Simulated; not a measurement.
# Ca2CuI3, PBE: a self-consistent calculation at fixed positions

Program: an electronic-structure code (development build), plane waves with its own PAW datasets. The cell is a known structure type with other elements put in, then strained and with its atoms displaced. It was generated, and needn't be a real material.

## Input

Lengths are in Å, energies in eV and positions fractional. Keys for the starting density, mixing and convergence are left out.

```yaml
crystal:
  lattice:
    - [-0.019996, -0.021886, 4.163366]
    - [-0.023629, -4.836287, 0.025379]
    - [8.004101, 2.46735, -2.131919]
  atoms:
    - { symbol: Ca, position: [0.696058, 0.167736, 0.314488] }
    - { symbol: Ca, position: [0.32327, 0.854338, 0.700946] }
    - { symbol: Cu, position: [0.012778, 0.485907, 0.994329] }
    - { symbol: I, position: [0.879265, 0.300707, 0.683349] }
    - { symbol: I, position: [0.145562, 0.688922, 0.27383] }
    - { symbol: I, position: [0.066105, 0.054537, 0.993793] }
kpoints:
  mp_grid: { grid: [5, 4, 3], shift: [0.5, 0.0, 0.5] }
magnetization:
  spin_polarized: false
scf:
  occupations: { method: fermi_dirac }
  lower_state_search: "off"
hamiltonian:
  pseudopotentials: { kind: paw }
  xc: pbe
basis:
  ecutwfc: 420
```

## Result

- Free energy: -32797.5122 eV per cell, -5466.2520 eV per atom (its zero depends on the PAW datasets)
- Energy extrapolated to zero smearing: -32797.4634 eV per cell
- Valence electrons: 90
- k-points at the start of the run: 31
- Spin: not polarised

Electrons near each atom are the smooth valence density's integral over a sphere (radii in Å: Ca 1.40, Cu 1.40, I 1.40). The spheres may overlap, only waves up to 11 Å⁻¹ are summed, and the values aren't ionic charges.

| Atom | Electrons |
|---|---|
| Ca 1 | 8.50 |
| Ca 2 | 8.53 |
| Cu 3 | 19.42 |
| I 4 | 15.28 |
| I 5 | 15.33 |
| I 6 | 15.55 |

Long-wave Fourier components of the smooth valence density, as its integral over the cell times exp(-iG·r), in electrons:

| h k l | d, Å | Re | Im |
|---|---|---|---|
| 0 0 1 | 7.982 | 18.9 | 0.39 |
| 0 1 -1 | 4.641 | -17.1 | -3.83 |
| 0 1 0 | 4.616 | -5.11 | -6.82 |
| 1 0 -1 | 4.038 | 30.0 | -10.0 |
| 1 0 0 | 4.019 | 38.8 | -7.33 |
| 0 0 2 | 3.991 | -1.80 | -2.37 |
| 0 1 -2 | 3.596 | 0.49 | -9.72 |
| 0 1 1 | 3.562 | 5.83 | -0.07 |
| 1 0 -2 | 3.294 | 15.5 | 0.19 |
| 1 0 1 | 3.264 | 17.5 | -7.08 |
| 1 1 -1 | 3.171 | -39.2 | -2.63 |
| 1 -1 0 | 3.139 | -34.8 | 3.77 |
| 1 1 -2 | 2.961 | -4.69 | -7.18 |
| 1 1 0 | 2.934 | 8.10 | -8.24 |

This state isn't known to be the ground state.
